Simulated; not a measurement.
# RuZr, r2SCAN with spin-orbit coupling: a self-consistent calculation at fixed positions

Program: an electronic-structure code (development build), plane waves with its own PAW datasets. The cell matches entry 1527321 of the Crystallography Open Database, at 1.022 times its volume per atom.

## Input

Lengths are in Å, energies in eV and positions fractional. Keys for the starting density, mixing and convergence are left out.

```yaml
crystal:
  lattice:
    - [3.276855, 0.0, 0.0]
    - [0.0, 3.276855, 0.0]
    - [0.0, 0.0, 3.276855]
  atoms:
    - { symbol: Ru, position: [0.0, 0.0, 0.0] }
    - { symbol: Zr, position: [0.5, 0.5, 0.5] }
kpoints:
  mp_grid: { grid: [6, 6, 6], shift: [0.5, 0.5, 0.5] }
magnetization:
  noncollinear: true
  spin_orbit: true
scf:
  occupations: { method: fermi_dirac, width: 0.0127 }
hamiltonian:
  pseudopotentials: { kind: paw_fr }
  xc: r2scan
basis:
  ecutwfc: 500
```

## Result

- Free energy: -10075.6648 eV per cell, -5037.8324 eV per atom (its zero depends on the PAW datasets)
- Energy extrapolated to zero smearing: -10075.6629 eV per cell
- Valence electrons: 28
- k-points at the start of the run: 10
- Spin: spinor wavefunctions, with every site's spin moment under 0.01 μB

Electrons near each atom are the smooth valence density's integral over a sphere (radii in Å: Ru 1.40, Zr 1.40). The spheres may overlap, only waves up to 11 Å⁻¹ are summed, and the values aren't ionic charges.

| Atom | Electrons |
|---|---|
| Ru 1 | 15.23 |
| Zr 2 | 10.12 |

Long-wave Fourier components of the smooth valence density, as its integral over the cell times exp(-iG·r), in electrons:

| h k l | d, Å | Re | Im |
|---|---|---|---|
| 0 0 1 | 3.277 | 3.96 | 0.00 |
| 0 1 0 | 3.277 | 3.96 | 0.00 |
| 1 0 0 | 3.277 | 3.96 | 0.00 |
| 0 1 1 | 2.317 | 11.3 | 0.00 |
| 0 1 -1 | 2.317 | 11.3 | 0.00 |
| 1 0 1 | 2.317 | 11.3 | 0.00 |
| 1 0 -1 | 2.317 | 11.3 | 0.00 |
| 1 1 0 | 2.317 | 11.3 | 0.00 |
| 1 -1 0 | 2.317 | 11.3 | 0.00 |
| 1 1 1 | 1.892 | 2.35 | 0.00 |
| 1 1 -1 | 1.892 | 2.35 | 0.00 |
| 1 -1 1 | 1.892 | 2.35 | 0.00 |
| 1 -1 -1 | 1.892 | 2.35 | 0.00 |
| 0 0 2 | 1.638 | 5.74 | 0.00 |

A later search on this cell and these settings reached a lower state, so the state above isn't the ground state.
